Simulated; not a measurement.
# O2H2Li2Ca, revPBE: a self-consistent calculation at fixed positions

Program: an electronic-structure code (development build), plane waves with its own PAW datasets. The cell is a crystal's, with a point defect. It was generated, and needn't be a real material.

## Input

Lengths are in Å, energies in eV and positions fractional. Keys for the starting density, mixing and convergence are left out.

```yaml
crystal:
  lattice:
    - [4.062843, -0.019679, 0.080273]
    - [-0.019679, 4.120171, 0.021561]
    - [0.098111, 0.026353, 4.879152]
  atoms:
    - { symbol: O, position: [0.999398, 0.501956, 0.208345] }
    - { symbol: O, position: [0.500723, 0.988331, 0.793187] }
    - { symbol: H, position: [0.002817, 0.513898, 0.40953] }
    - { symbol: H, position: [0.511758, 0.984469, 0.5958] }
    - { symbol: Li, position: [0.00284, 0.001022, 0.996608] }
    - { symbol: Li, position: [0.506511, 0.505273, 0.994426] }
    - { symbol: Ca, position: [0.266165, 0.311317, 0.534177] }
kpoints:
  mp_grid: { grid: [5, 5, 4], shift: [0.0, 0.5, 0.5] }
magnetization:
  spin_polarized: false
scf:
  occupations: { method: cold, width: 0.0106 }
  lower_state_search: "off"
hamiltonian:
  pseudopotentials: { kind: paw }
  xc: revpbe
basis:
  ecutwfc: 420
```

## Result

- Free energy: -3398.4493 eV per cell, -485.4928 eV per atom (its zero depends on the PAW datasets)
- Energy extrapolated to zero smearing: -3398.4493 eV per cell
- Valence electrons: 30
- k-points at the start of the run: 50
- Spin: not polarised

Electrons near each atom are the smooth valence density's integral over a sphere (radii in Å: O 0.95, H 0.66, Li 1.40, Ca 1.40). The spheres may overlap, only waves up to 11 Å⁻¹ are summed, and the values aren't ionic charges.

| Atom | Electrons |
|---|---|
| O 1 | 5.81 |
| O 2 | 5.85 |
| H 3 | 1.14 |
| H 4 | 1.14 |
| Li 5 | 2.68 |
| Li 6 | 2.72 |
| Ca 7 | 9.17 |

Long-wave Fourier components of the smooth valence density, as its integral over the cell times exp(-iG·r), in electrons:

| h k l | d, Å | Re | Im |
|---|---|---|---|
| 0 0 1 | 4.876 | -1.35 | 1.77 |
| 0 1 0 | 4.120 | -2.63 | -5.86 |
| 1 0 0 | 4.060 | -0.67 | -6.77 |
| 1 0 1 | 3.183 | 1.71 | -4.03 |
| 0 1 1 | 3.164 | 3.10 | 14.5 |
| 0 1 -1 | 3.130 | 1.35 | -3.68 |
| 1 0 -1 | 3.061 | -0.65 | 15.1 |
| 1 -1 0 | 2.906 | -1.11 | 1.77 |
| 1 1 0 | 2.878 | -11.2 | 2.18 |
| 1 -1 1 | 2.520 | -3.01 | -0.23 |
| 1 1 1 | 2.518 | 6.15 | -3.32 |
| 1 -1 -1 | 2.474 | -1.73 | -2.34 |
| 1 1 -1 | 2.440 | 6.28 | -1.62 |
| 0 0 2 | 2.438 | 1.17 | -1.68 |

This state isn't known to be the ground state.
